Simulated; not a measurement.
# F2O2I2, r2SCAN: a self-consistent calculation at fixed positions

Program: an electronic-structure code (development build), plane waves with its own PAW datasets. The cell is a known structure type with other elements put in, then strained and with its atoms displaced. It was generated, and needn't be a real material.

## Input

Lengths are in Å, energies in eV and positions fractional. Keys for the starting density, mixing and convergence are left out.

```yaml
crystal:
  lattice:
    - [3.753877, 0.00603, 0.007857]
    - [0.00603, 3.75048, -0.025039]
    - [0.017304, -0.055141, 8.142202]
  atoms:
    - { symbol: F, position: [0.995275, 0.482904, 0.136191] }
    - { symbol: F, position: [0.490187, 0.973674, 0.865215] }
    - { symbol: O, position: [0.009999, 0.01872, 0.987242] }
    - { symbol: O, position: [0.50679, 0.512144, 0.995789] }
    - { symbol: I, position: [1.8e-05, 0.504027, 0.654195] }
    - { symbol: I, position: [0.490251, 0.019596, 0.340534] }
kpoints:
  mp_grid: { grid: [5, 5, 3], shift: [0.0, 0.5, 0.5] }
magnetization:
  spin_polarized: false
scf:
  occupations: { method: fermi_dirac }
  lower_state_search: "off"
hamiltonian:
  pseudopotentials: { kind: paw }
  xc: r2scan
basis:
  ecutwfc: 500
```

## Result

- Free energy: -17792.9792 eV per cell, -2965.4965 eV per atom (its zero depends on the PAW datasets)
- Energy extrapolated to zero smearing: -17792.7730 eV per cell
- Valence electrons: 60
- k-points at the start of the run: 38
- Spin: not polarised

Electrons near each atom are the smooth valence density's integral over a sphere (radii in Å: F 0.96, O 0.95, I 1.40). The spheres may overlap, only waves up to 11 Å⁻¹ are summed, and the values aren't ionic charges.

| Atom | Electrons |
|---|---|
| F 1 | 6.46 |
| F 2 | 6.45 |
| O 3 | 5.06 |
| O 4 | 5.06 |
| I 5 | 14.76 |
| I 6 | 14.75 |

Long-wave Fourier components of the smooth valence density, as its integral over the cell times exp(-iG·r), in electrons:

| h k l | d, Å | Re | Im |
|---|---|---|---|
| 0 0 1 | 8.142 | 3.22 | 0.28 |
| 0 0 2 | 4.071 | -1.35 | 0.70 |
| 1 0 0 | 3.754 | 0.08 | -1.01 |
| 0 1 0 | 3.750 | -0.20 | -1.01 |
| 0 1 -1 | 3.424 | 2.74 | 10.2 |
| 1 0 1 | 3.414 | -0.50 | 10.1 |
| 1 0 -1 | 3.403 | -0.14 | -9.81 |
| 0 1 1 | 3.389 | -2.15 | -8.88 |
| 0 1 -2 | 2.777 | -0.59 | -27.4 |
| 1 0 2 | 2.765 | 1.39 | -26.7 |
| 1 0 -2 | 2.754 | -0.52 | 26.9 |
| 0 1 2 | 2.740 | -0.45 | 27.6 |
| 0 0 3 | 2.714 | 17.1 | 2.24 |
| 1 1 0 | 2.657 | -20.1 | -2.19 |

This state isn't known to be the ground state.
